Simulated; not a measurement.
# Al8As7, PBE: a self-consistent calculation at fixed positions

Program: an electronic-structure code (development build), plane waves with its own PAW datasets. The cell is a crystal's, with a point defect. It was generated, and needn't be a real material.

## Input

Lengths are in Å, energies in eV and positions fractional. Keys for the starting density, mixing and convergence are left out.

```yaml
crystal:
  lattice:
    - [0.0, 5.63902423, 5.63902423]
    - [5.63902423, 0.0, 5.63902423]
    - [5.63902423, 5.63902423, 0.0]
  atoms:
    - { symbol: Al, position: [0.0, 0.0, 0.0] }
    - { symbol: Al, position: [0.0, 0.0, 0.5] }
    - { symbol: Al, position: [0.0, 0.5, 0.0] }
    - { symbol: Al, position: [0.0, 0.5, 0.5], spin: 0.25 }
    - { symbol: Al, position: [0.5, 0.0, 0.0] }
    - { symbol: Al, position: [0.5, 0.0, 0.5], spin: 0.25 }
    - { symbol: Al, position: [0.5, 0.5, 0.0], spin: 0.25 }
    - { symbol: Al, position: [0.5, 0.5, 0.5], spin: 0.25 }
    - { symbol: As, position: [0.125, 0.125, 0.125] }
    - { symbol: As, position: [0.125, 0.125, 0.625] }
    - { symbol: As, position: [0.125, 0.625, 0.125] }
    - { symbol: As, position: [0.125, 0.625, 0.625] }
    - { symbol: As, position: [0.625, 0.125, 0.125] }
    - { symbol: As, position: [0.625, 0.125, 0.625] }
    - { symbol: As, position: [0.625, 0.625, 0.125] }
kpoints:
  mp_grid: { grid: [3, 3, 3], shift: [0.0, 0.0, 0.0] }
magnetization:
  spin_polarized: true
scf:
  occupations: { method: fermi_dirac, width: 0.018 }
hamiltonian:
  pseudopotentials: { kind: paw }
  xc: pbe
basis:
  ecutwfc: 420
total_charge: 2
```

## Result

- Free energy: -38308.9004 eV per cell, -2553.9267 eV per atom (its zero depends on the PAW datasets)
- Energy extrapolated to zero smearing: -38308.8938 eV per cell
- Valence electrons: 127
- k-points at the start of the run: 4
- Spin: collinear
- Total spin moment of the cell: about 0.6 μB

Electrons near each atom are the smooth valence density's integral over a sphere (radii in Å: Al 1.40, As 1.40). The spheres may overlap, only waves up to 11 Å⁻¹ are summed, and the values aren't ionic charges. The spin moments are the program's own, from other spheres that don't overlap.

| Atom | Electrons | Spin moment, μB |
|---|---|---|
| Al 1 | 2.18 | 0.00 |
| Al 2 | 2.18 | 0.00 |
| Al 3 | 2.18 | 0.00 |
| Al 4 | 1.95 | 0.02 |
| Al 5 | 2.18 | 0.00 |
| Al 6 | 1.95 | 0.02 |
| Al 7 | 1.95 | 0.02 |
| Al 8 | 1.95 | 0.02 |
| As 9 | 14.24 | 0.03 |
| As 10 | 14.23 | 0.01 |
| As 11 | 14.23 | 0.01 |
| As 12 | 14.23 | 0.01 |
| As 13 | 14.23 | 0.01 |
| As 14 | 14.23 | 0.01 |
| As 15 | 14.23 | 0.01 |

Long-wave Fourier components of the smooth valence density, as its integral over the cell times exp(-iG·r), in electrons:

| h k l | d, Å | Re | Im |
|---|---|---|---|
| 1 1 1 | 6.511 | -9.79 | -9.75 |
| 0 0 1 | 6.511 | 9.79 | -9.75 |
| 0 1 0 | 6.511 | 9.79 | -9.75 |
| 1 0 0 | 6.511 | 9.79 | -9.75 |
| 0 1 1 | 5.639 | 0.00 | 13.4 |
| 1 0 1 | 5.639 | 0.00 | 13.4 |
| 1 1 0 | 5.639 | 0.00 | 13.4 |
| 1 1 2 | 3.987 | 11.9 | 0.00 |
| 1 2 1 | 3.987 | 11.9 | 0.00 |
| 1 -1 0 | 3.987 | -11.9 | 0.00 |
| 2 1 1 | 3.987 | 11.9 | 0.00 |
| 0 1 -1 | 3.987 | -11.9 | 0.00 |
| 1 0 -1 | 3.987 | -11.9 | 0.00 |
| 0 2 1 | 3.401 | -7.66 | -7.75 |

This state isn't known to be the ground state.
